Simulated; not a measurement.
# Al2ErZn2, PBE: a self-consistent calculation at fixed positions

Program: an electronic-structure code (development build), plane waves with its own PAW datasets. The cell is a known structure type with other elements put in, then strained and with its atoms displaced. It was generated, and needn't be a real material.

## Input

Lengths are in Å, energies in eV and positions fractional. Keys for the starting density, mixing and convergence are left out.

```yaml
crystal:
  lattice:
    - [0.008833, 4.15365, -0.028558]
    - [4.034415, 0.008833, -0.000643]
    - [2.02245, 2.117887, -5.398939]
  atoms:
    - { symbol: Al, position: [0.780625, 0.292401, 0.478828] }
    - { symbol: Al, position: [0.269314, 0.757316, 0.501939] }
    - { symbol: Er, position: [0.023375, 0.989179, 0.998305] }
    - { symbol: Zn, position: [0.366677, 0.362957, 0.234645] }
    - { symbol: Zn, position: [0.622782, 0.635241, 0.765693] }
kpoints:
  mp_grid: { grid: [5, 5, 4], shift: [0.5, 0.5, 0.5] }
magnetization:
  spin_polarized: false
scf:
  occupations: { method: fermi_dirac }
  lower_state_search: "off"
hamiltonian:
  pseudopotentials: { kind: paw }
  xc: pbe
basis:
  ecutwfc: 420
```

## Result

- Free energy: -19800.7032 eV per cell, -3960.1406 eV per atom (its zero depends on the PAW datasets)
- Energy extrapolated to zero smearing: -19800.4125 eV per cell
- Valence electrons: 52
- k-points at the start of the run: 50
- Spin: not polarised

Electrons near each atom are the smooth valence density's integral over a sphere (radii in Å: Al 1.40, Er 1.40, Zn 1.40). The spheres may overlap, only waves up to 11 Å⁻¹ are summed, and the values aren't ionic charges.

| Atom | Electrons |
|---|---|
| Al 1 | 2.29 |
| Al 2 | 2.29 |
| Er 3 | 19.99 |
| Zn 4 | 11.65 |
| Zn 5 | 11.56 |

Long-wave Fourier components of the smooth valence density, as its integral over the cell times exp(-iG·r), in electrons:

| h k l | d, Å | Re | Im |
|---|---|---|---|
| 0 0 1 | 5.384 | 17.3 | -0.03 |
| 1 0 1 | 3.893 | 1.66 | -2.78 |
| 1 0 0 | 3.857 | 3.37 | -2.91 |
| 0 1 1 | 3.778 | 1.13 | 1.23 |
| 0 1 0 | 3.778 | 3.84 | 1.10 |
| 1 1 1 | 2.900 | 29.5 | -0.10 |
| 1 -1 0 | 2.888 | 29.4 | -2.57 |
| 1 0 2 | 2.734 | 22.1 | -1.43 |
| 1 0 -1 | 2.697 | 23.6 | -1.73 |
| 0 0 2 | 2.692 | -1.52 | 0.40 |
| 0 1 2 | 2.682 | 21.3 | 1.23 |
| 0 1 -1 | 2.681 | 24.4 | 0.84 |
| 1 1 2 | 2.564 | 17.6 | -0.67 |
| 1 -1 1 | 2.555 | 13.7 | -2.58 |

This state isn't known to be the ground state.
